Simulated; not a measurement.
# Ag2Se4In2, a composed functional: a self-consistent calculation at fixed positions

Program: an electronic-structure code (development build), plane waves with its own PAW datasets. The cell matches entry 1509409 of the Crystallography Open Database, at 0.987 times its volume per atom.

## Input

Lengths are in Å, energies in eV and positions fractional. Keys for the starting density, mixing and convergence are left out.

```yaml
crystal:
  lattice:
    - [0.0, 6.076147, 0.0]
    - [6.076147, 0.0, 0.0]
    - [3.038074, 3.038074, -5.82937]
  atoms:
    - { symbol: Ag, position: [0.0, 0.0, 0.0] }
    - { symbol: Ag, position: [0.75, 0.25, 0.5] }
    - { symbol: Se, position: [0.375, 0.38345, 0.75] }
    - { symbol: Se, position: [0.61655, 0.125, 0.25] }
    - { symbol: Se, position: [0.875, 0.86655, 0.75] }
    - { symbol: Se, position: [0.13345, 0.625, 0.25] }
    - { symbol: In, position: [0.5, 0.5, 0.0] }
    - { symbol: In, position: [0.25, 0.75, 0.5] }
kpoints:
  mp_grid: { grid: [2, 2, 2], shift: [0, 0, 0] }
magnetization:
  spin_polarized: false
scf:
  occupations: { method: cold, width: 0.2255 }
hamiltonian:
  pseudopotentials: { kind: paw }
  xc: { exchange: pbe, correlation: pbe, exx: { coeff: 0.152 } }
basis:
  ecutwfc: 420
```

## Result

The hybrid ran on the mesh above. Its free energy and density were then corrected to a 4×4×3 mesh, by adding the change that a PBE run showed between the two meshes.

- Free energy: -48267.2928 eV per cell, -6033.4116 eV per atom (its zero depends on the PAW datasets)
- Valence electrons: 128
- k-points at the start of the run: 4
- Spin: not polarised

Electrons near each atom are the smooth valence density's integral over a sphere (radii in Å: Ag 1.40, Se 1.40, In 1.40). The spheres may overlap, only waves up to 11 Å⁻¹ are summed, and the values aren't ionic charges.

| Atom | Electrons |
|---|---|
| Ag 1 | 18.11 |
| Ag 2 | 18.11 |
| Se 3 | 15.15 |
| Se 4 | 15.15 |
| Se 5 | 15.15 |
| Se 6 | 15.15 |
| In 7 | 11.54 |
| In 8 | 11.54 |

Long-wave Fourier components of the smooth valence density, as its integral over the cell times exp(-iG·r), in electrons:

| h k l | d, Å | Re | Im |
|---|---|---|---|
| 0 1 0 | 5.388 | 4.93 | -4.93 |
| 0 1 1 | 5.388 | 4.93 | 4.93 |
| 1 0 0 | 5.388 | 4.93 | 4.93 |
| 1 0 1 | 5.388 | 4.93 | -4.93 |
| 1 1 0 | 3.459 | 44.5 | 47.4 |
| 1 -1 1 | 3.459 | 44.5 | 47.4 |
| 1 -1 -1 | 3.459 | 44.5 | -47.4 |
| 1 1 2 | 3.459 | 44.5 | -47.4 |
| 0 1 -1 | 3.274 | 6.31 | 6.31 |
| 1 0 -1 | 3.274 | 6.31 | -6.31 |
| 0 1 2 | 3.274 | 6.31 | -6.31 |
| 1 0 2 | 3.274 | 6.31 | 6.31 |
| 0 2 1 | 3.038 | -3.00 | 0.00 |
| 2 0 1 | 3.038 | -3.00 | 0.00 |

This state isn't known to be the ground state.
